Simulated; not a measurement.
# Ge15Y8Ir8, a composed functional: a self-consistent calculation at fixed positions

Program: an electronic-structure code (development build), plane waves with its own PAW datasets. The cell is a crystal's, with a point defect. It was generated, and needn't be a real material.

## Input

Lengths are in Å, energies in eV and positions fractional. Keys for the starting density, mixing and convergence are left out.

```yaml
crystal:
  lattice:
    - [4.183375, 0.136042, 8.639151]
    - [8.341259, 0.089167, 0.012109]
    - [2.162872, 7.927915, -4.231731]
  atoms:
    - { symbol: Ge, position: [0.591953, 0.412316, 0.18823] }
    - { symbol: Ge, position: [0.592432, 0.917948, 0.179089] }
    - { symbol: Ge, position: [0.41045, 0.102195, 0.831163] }
    - { symbol: Ge, position: [0.405894, 0.592484, 0.820116] }
    - { symbol: "Y", position: [0.726814, 0.010674, 0.445396] }
    - { symbol: "Y", position: [0.717289, 0.543325, 0.433043] }
    - { symbol: "Y", position: [0.286351, 0.465331, 0.569787] }
    - { symbol: "Y", position: [0.293085, 0.95398, 0.570668] }
    - { symbol: Ge, position: [0.618658, 0.799996, 0.570809] }
    - { symbol: Ge, position: [0.058525, 0.375373, 0.401587] }
    - { symbol: Ge, position: [0.04711, 0.885733, 0.411022] }
    - { symbol: Ge, position: [0.35491, 0.215814, 0.411124] }
    - { symbol: Ge, position: [0.354345, 0.725816, 0.403407] }
    - { symbol: Ge, position: [0.951215, 0.128328, 0.584092] }
    - { symbol: Ge, position: [0.946778, 0.638263, 0.596172] }
    - { symbol: Ir, position: [0.39528, 0.48144, 0.287018] }
    - { symbol: Ir, position: [0.398659, 0.978932, 0.292882] }
    - { symbol: Ir, position: [0.102813, 0.270889, 0.701285] }
    - { symbol: Ir, position: [0.108321, 0.764796, 0.716939] }
    - { symbol: Ir, position: [0.608742, 0.016612, 0.712117] }
    - { symbol: Ir, position: [0.607527, 0.521224, 0.714018] }
    - { symbol: Ir, position: [0.908312, 0.227425, 0.287721] }
    - { symbol: Ir, position: [0.898227, 0.726571, 0.296195] }
    - { symbol: Ge, position: [0.067337, 0.186718, 0.14283] }
    - { symbol: Ge, position: [0.069831, 0.678385, 0.138909] }
    - { symbol: Ge, position: [0.919429, 0.323825, 0.854399] }
    - { symbol: Ge, position: [0.926493, 0.825731, 0.853818] }
    - { symbol: "Y", position: [0.273193, 0.360968, 0.98493] }
    - { symbol: "Y", position: [0.257165, 0.859753, 0.995971] }
    - { symbol: "Y", position: [0.725362, 0.121545, 0.999999] }
    - { symbol: "Y", position: [0.729524, 0.639076, 0.989113] }
kpoints:
  mp_grid: { grid: [3, 3, 3], shift: [0.0, 0.0, 0.0] }
magnetization:
  spin_polarized: false
scf:
  occupations: { method: fermi_dirac }
  lower_state_search: "off"
hamiltonian:
  pseudopotentials: { kind: paw }
  xc: { exchange: { rpbe: 0.61, slater: 0.39 }, correlation: pbesol }
basis:
  ecutwfc: 420
```

## Result

- Free energy: -188878.5978 eV per cell, -6092.8580 eV per atom (its zero depends on the PAW datasets)
- Energy extrapolated to zero smearing: -188878.3777 eV per cell
- Valence electrons: 434
- k-points at the start of the run: 14
- Spin: not polarised

Electrons near each atom are the smooth valence density's integral over a sphere (radii in Å: Ge 1.40, Y 1.40, Ir 1.40). The spheres may overlap, only waves up to 11 Å⁻¹ are summed, and the values aren't ionic charges.

| Atom | Electrons |
|---|---|
| Ge 1 | 13.38 |
| Ge 2 | 13.47 |
| Ge 3 | 13.39 |
| Ge 4 | 13.49 |
| Y 5 | 9.21 |
| Y 6 | 9.06 |
| Y 7 | 9.07 |
| Y 8 | 9.22 |
| Ge 9 | 13.67 |
| Ge 10 | 13.54 |
| Ge 11 | 13.49 |
| Ge 12 | 13.46 |
| Ge 13 | 13.44 |
| Ge 14 | 13.35 |
| Ge 15 | 13.52 |
| Ir 16 | 16.27 |
| Ir 17 | 16.48 |
| Ir 18 | 16.31 |
| Ir 19 | 16.46 |
| Ir 20 | 16.23 |
| Ir 21 | 16.23 |
| Ir 22 | 16.43 |
| Ir 23 | 16.37 |
| Ge 24 | 13.37 |
| Ge 25 | 13.25 |
| Ge 26 | 13.24 |
| Ge 27 | 13.36 |
| Y 28 | 8.84 |
| Y 29 | 8.82 |
| Y 30 | 8.82 |
| Y 31 | 8.80 |

Long-wave Fourier components of the smooth valence density, as the integral over the cell of the density times exp(-iG·r), in electrons:

| h k l | d, Å | Re | Im |
|---|---|---|---|
| 0 0 1 | 7.949 | -50.6 | -6.34 |
| 1 0 0 | 7.653 | 15.3 | -11.2 |
| 1 0 -1 | 7.520 | -4.65 | 5.45 |
| 1 1 0 | 7.517 | -13.7 | -4.19 |
| 0 1 1 | 6.811 | -12.4 | -11.8 |
| 0 1 0 | 6.758 | 5.43 | 14.8 |
| 1 1 1 | 5.540 | 10.1 | 5.00 |
| 1 1 -1 | 5.386 | 11.8 | 11.9 |
| 1 -1 -1 | 4.731 | -5.99 | -13.3 |
| 2 1 0 | 4.581 | 12.9 | -7.12 |
| 1 0 1 | 4.559 | -10.8 | 10.9 |
| 2 1 -1 | 4.508 | -7.11 | -8.35 |
| 1 0 -2 | 4.475 | -1.10 | 5.42 |
| 0 1 2 | 4.349 | 15.9 | 4.29 |

This state isn't known to be the ground state.
